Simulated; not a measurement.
# CuCd2P2O8, PBEsol: a self-consistent calculation at fixed positions

Program: an electronic-structure code (development build), plane waves with its own PAW datasets. The cell is disordered. It was generated, and needn't be a real material.

## Input

Lengths are in Å, energies in eV and positions fractional. Keys for the starting density, mixing and convergence are left out.

```yaml
crystal:
  lattice:
    - [5.139541, 1.076462, 1.233557]
    - [-1.173763, 6.014373, 0.209596]
    - [0.225748, -1.568325, 5.710351]
  atoms:
    - { symbol: Cu, position: [0.017285, 0.646574, 0.343608] }
    - { symbol: Cd, position: [0.58221, 0.345673, 0.555631] }
    - { symbol: Cd, position: [0.733383, 0.234814, 0.003069] }
    - { symbol: P, position: [0.254972, 0.91301, 0.825185] }
    - { symbol: P, position: [0.848951, 0.696081, 0.934857] }
    - { symbol: O, position: [0.009354, 0.034484, 0.594604] }
    - { symbol: O, position: [0.112766, 0.299525, 0.466753] }
    - { symbol: O, position: [0.177942, 0.2546, 0.109623] }
    - { symbol: O, position: [0.657757, 0.917767, 0.36118] }
    - { symbol: O, position: [0.495718, 0.620452, 0.302999] }
    - { symbol: O, position: [0.321589, 0.569395, 0.955959] }
    - { symbol: O, position: [0.407825, 0.863497, 0.148652] }
    - { symbol: O, position: [0.691204, 0.876375, 0.682734] }
kpoints:
  mp_grid: { grid: [4, 3, 3], shift: [0.5, 0.0, 0.0] }
magnetization:
  spin_polarized: false
scf:
  occupations: { method: fermi_dirac }
  lower_state_search: "off"
hamiltonian:
  pseudopotentials: { kind: paw }
  xc: pbesol
basis:
  ecutwfc: 420
```

## Result

- Free energy: -28892.9938 eV per cell, -2222.5380 eV per atom (its zero depends on the PAW datasets)
- Energy extrapolated to zero smearing: -28892.8380 eV per cell
- Valence electrons: 117
- k-points at the start of the run: 18
- Spin: not polarised

Electrons near each atom are the smooth valence density's integral over a sphere (radii in Å: Cu 1.40, Cd 1.40, P 1.39, O 0.95). The spheres may overlap, only waves up to 11 Å⁻¹ are summed, and the values aren't ionic charges.

| Atom | Electrons |
|---|---|
| Cu 1 | 17.88 |
| Cd 2 | 18.42 |
| Cd 3 | 18.40 |
| P 4 | 3.84 |
| P 5 | 3.79 |
| O 6 | 5.26 |
| O 7 | 5.21 |
| O 8 | 5.25 |
| O 9 | 5.23 |
| O 10 | 5.25 |
| O 11 | 5.27 |
| O 12 | 5.24 |
| O 13 | 5.31 |

Long-wave Fourier components of the smooth valence density, as the integral over the cell of the density times exp(-iG·r), in electrons:

| h k l | d, Å | Re | Im |
|---|---|---|---|
| 0 1 0 | 5.946 | -10.2 | -7.99 |
| 0 0 1 | 5.627 | -8.40 | -13.1 |
| 1 0 0 | 5.267 | -3.09 | 15.8 |
| 0 1 -1 | 4.697 | -6.07 | -15.6 |
| 1 0 1 | 4.338 | -10.8 | -9.48 |
| 1 1 0 | 4.092 | 14.0 | 15.4 |
| 1 -1 0 | 3.808 | -13.1 | -4.16 |
| 1 -1 1 | 3.740 | -13.9 | 25.0 |
| 0 1 1 | 3.666 | 20.0 | 2.95 |
| 1 0 -1 | 3.490 | 4.55 | 7.94 |
| 1 1 -1 | 3.311 | 6.64 | -23.6 |
| 1 1 1 | 3.309 | 9.60 | 4.61 |
| 0 2 0 | 2.973 | -21.2 | 1.96 |
| 0 2 -1 | 2.941 | 6.37 | -17.6 |

This state isn't known to be the ground state.
